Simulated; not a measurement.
# Ni8P4Yb2, a composed functional +U: a self-consistent calculation at fixed positions

Program: an electronic-structure code (development build), plane waves with its own PAW datasets. The cell matches entry 1521471 of the Crystallography Open Database, at 0.979 times its volume per atom.

## Input

Lengths are in Å, energies in eV and positions fractional. Keys for the starting density, mixing and convergence are left out.

```yaml
crystal:
  lattice:
    - [7.00231617, 0.0, 0.0]
    - [0.0, 7.00231617, 0.0]
    - [0.0, 0.0, 3.56247043]
  atoms:
    - { symbol: Ni, position: [0.3367, 0.0867, 0.0], spin: 2.0 }
    - { symbol: Ni, position: [0.4133, 0.8367, 0.5], spin: 2.0 }
    - { symbol: Ni, position: [0.6633, 0.9133, 0.0], spin: 2.0 }
    - { symbol: Ni, position: [0.5867, 0.1633, 0.5], spin: 2.0 }
    - { symbol: Ni, position: [0.8367, 0.4133, 0.5], spin: 2.0 }
    - { symbol: Ni, position: [0.9133, 0.6633, 0.0], spin: 2.0 }
    - { symbol: Ni, position: [0.1633, 0.5867, 0.5], spin: 2.0 }
    - { symbol: Ni, position: [0.0867, 0.3367, 0.0], spin: 2.0 }
    - { symbol: P, position: [0.2126, 0.7874, 0.0] }
    - { symbol: P, position: [0.7126, 0.7126, 0.5] }
    - { symbol: P, position: [0.7874, 0.2126, 0.0] }
    - { symbol: P, position: [0.2874, 0.2874, 0.5] }
    - { symbol: Yb, position: [0.0, 0.0, 0.5], spin: 1.0 }
    - { symbol: Yb, position: [0.5, 0.5, 0.0], spin: 1.0 }
kpoints:
  mp_grid: { grid: [3, 3, 5], shift: [0.0, 0.0, 0.0] }
magnetization:
  spin_polarized: true
scf:
  occupations: { method: fermi_dirac }
  lower_state_search: "off"
hamiltonian:
  pseudopotentials: { kind: paw }
  xc:
    exchange: { pbe: { weight: 1.0, kappa: 0.852, mu: 0.107 } }
    correlation: { lyp: 1.0 }
  hubbard:
    projectors: all-electron-ortho-atomic
    sites:
      - { species: Ni, l: d, u_eff: 4.19 }
      - { species: Yb, l: f, u_eff: 6.37 }
basis:
  ecutwfc: 420
```

## Result

- Free energy: -76537.2777 eV per cell, -5466.9484 eV per atom (its zero depends on the PAW datasets)
- Energy extrapolated to zero smearing: -76537.1345 eV per cell
- Valence electrons: 212
- k-points at the start of the run: 9
- Spin: collinear, with every site's spin moment under 0.01 μB

Electrons near each atom are the smooth valence density's integral over a sphere (radii in Å: Ni 1.38, P 1.39, Yb 1.40). The spheres may overlap, only waves up to 11 Å⁻¹ are summed, and the values aren't ionic charges.

| Atom | Electrons |
|---|---|
| Ni 1 | 18.19 |
| Ni 2 | 18.19 |
| Ni 3 | 18.19 |
| Ni 4 | 18.19 |
| Ni 5 | 18.19 |
| Ni 6 | 18.19 |
| Ni 7 | 18.19 |
| Ni 8 | 18.19 |
| P 9 | 5.12 |
| P 10 | 5.12 |
| P 11 | 5.12 |
| P 12 | 5.12 |
| Yb 13 | 22.40 |
| Yb 14 | 22.40 |

Long-wave Fourier components of the smooth valence density, as its integral over the cell times exp(-iG·r), in electrons:

| h k l | d, Å | Re | Im |
|---|---|---|---|
| 1 1 0 | 4.951 | -15.5 | 0.00 |
| 1 -1 0 | 4.951 | -15.5 | 0.00 |
| 0 2 0 | 3.501 | 27.6 | 0.00 |
| 2 0 0 | 3.501 | 27.6 | 0.00 |
| 0 1 1 | 3.175 | -13.3 | 0.00 |
| 0 1 -1 | 3.175 | -13.3 | 0.00 |
| 1 0 1 | 3.175 | -13.3 | 0.00 |
| 1 0 -1 | 3.175 | -13.3 | 0.00 |
| 1 2 0 | 3.131 | -13.3 | 0.00 |
| 1 -2 0 | 3.131 | 13.3 | 0.00 |
| 2 1 0 | 3.131 | -13.3 | 0.00 |
| 2 -1 0 | 3.131 | 13.3 | 0.00 |
| 1 1 1 | 2.892 | -41.5 | 0.00 |
| 1 1 -1 | 2.892 | -41.5 | 0.00 |

This state isn't known to be the ground state.
